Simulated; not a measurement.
# Ge3Pr3Ag3, PBE: a self-consistent calculation at fixed positions

Program: an electronic-structure code (development build), plane waves with its own PAW datasets. The cell is a known structure type with other elements put in, then strained and with its atoms displaced. It was generated, and needn't be a real material.

## Input

Lengths are in Å, energies in eV and positions fractional. Keys for the starting density, mixing and convergence are left out.

```yaml
crystal:
  lattice:
    - [7.422781, 0.01849, 0.016246]
    - [-3.695378, 6.389898, -0.014256]
    - [0.009534, -0.004156, 4.329097]
  atoms:
    - { symbol: Ge, position: [0.003391, 0.00556, 0.9592] }
    - { symbol: Pr, position: [0.582108, 0.996707, 0.007722] }
    - { symbol: Pr, position: [0.434532, 0.401136, 0.044625] }
    - { symbol: Pr, position: [0.994091, 0.580039, 0.022456] }
    - { symbol: Ge, position: [0.366954, 0.682442, 0.472744] }
    - { symbol: Ge, position: [0.641926, 0.351629, 0.476877] }
    - { symbol: Ag, position: [0.245194, 0.963331, 0.501602] }
    - { symbol: Ag, position: [0.762827, 0.751412, 0.54344] }
    - { symbol: Ag, position: [0.977756, 0.2077, 0.484434] }
kpoints:
  mp_grid: { grid: [3, 3, 4], shift: [0.5, 0.0, 0.5] }
magnetization:
  spin_polarized: false
scf:
  occupations: { method: fermi_dirac }
  lower_state_search: "off"
hamiltonian:
  pseudopotentials: { kind: paw }
  xc: pbe
basis:
  ecutwfc: 420
```

## Result

- Free energy: -56462.6311 eV per cell, -6273.6257 eV per atom (its zero depends on the PAW datasets)
- Energy extrapolated to zero smearing: -56461.9194 eV per cell
- Valence electrons: 138
- k-points at the start of the run: 18
- Spin: not polarised

Electrons near each atom are the smooth valence density's integral over a sphere (radii in Å: Ge 1.40, Pr 1.40, Ag 1.40). The spheres may overlap, only waves up to 11 Å⁻¹ are summed, and the values aren't ionic charges.

| Atom | Electrons |
|---|---|
| Ge 1 | 12.95 |
| Pr 2 | 10.44 |
| Pr 3 | 10.54 |
| Pr 4 | 10.39 |
| Ge 5 | 12.99 |
| Ge 6 | 13.13 |
| Ag 7 | 18.11 |
| Ag 8 | 18.20 |
| Ag 9 | 18.08 |

Long-wave Fourier components of the smooth valence density, as its integral over the cell times exp(-iG·r), in electrons:

| h k l | d, Å | Re | Im |
|---|---|---|---|
| 1 0 0 | 6.435 | 6.81 | 3.93 |
| 1 -1 0 | 6.407 | 12.6 | -3.73 |
| 0 1 0 | 6.399 | 14.1 | 4.62 |
| 0 0 1 | 4.329 | -32.7 | -1.87 |
| 2 -1 0 | 3.711 | 9.29 | 20.4 |
| 1 1 0 | 3.707 | 18.0 | -16.4 |
| 1 -2 0 | 3.691 | 4.18 | -2.05 |
| 1 0 1 | 3.597 | -0.93 | 3.97 |
| 1 -1 1 | 3.595 | 0.44 | 6.83 |
| 0 1 -1 | 3.589 | 4.13 | -11.4 |
| 1 0 -1 | 3.587 | 7.32 | -5.97 |
| 0 1 1 | 3.582 | -6.50 | 1.17 |
| 1 -1 -1 | 3.579 | -1.85 | -6.48 |
| 2 0 0 | 3.217 | 6.75 | 4.41 |

This state isn't known to be the ground state.
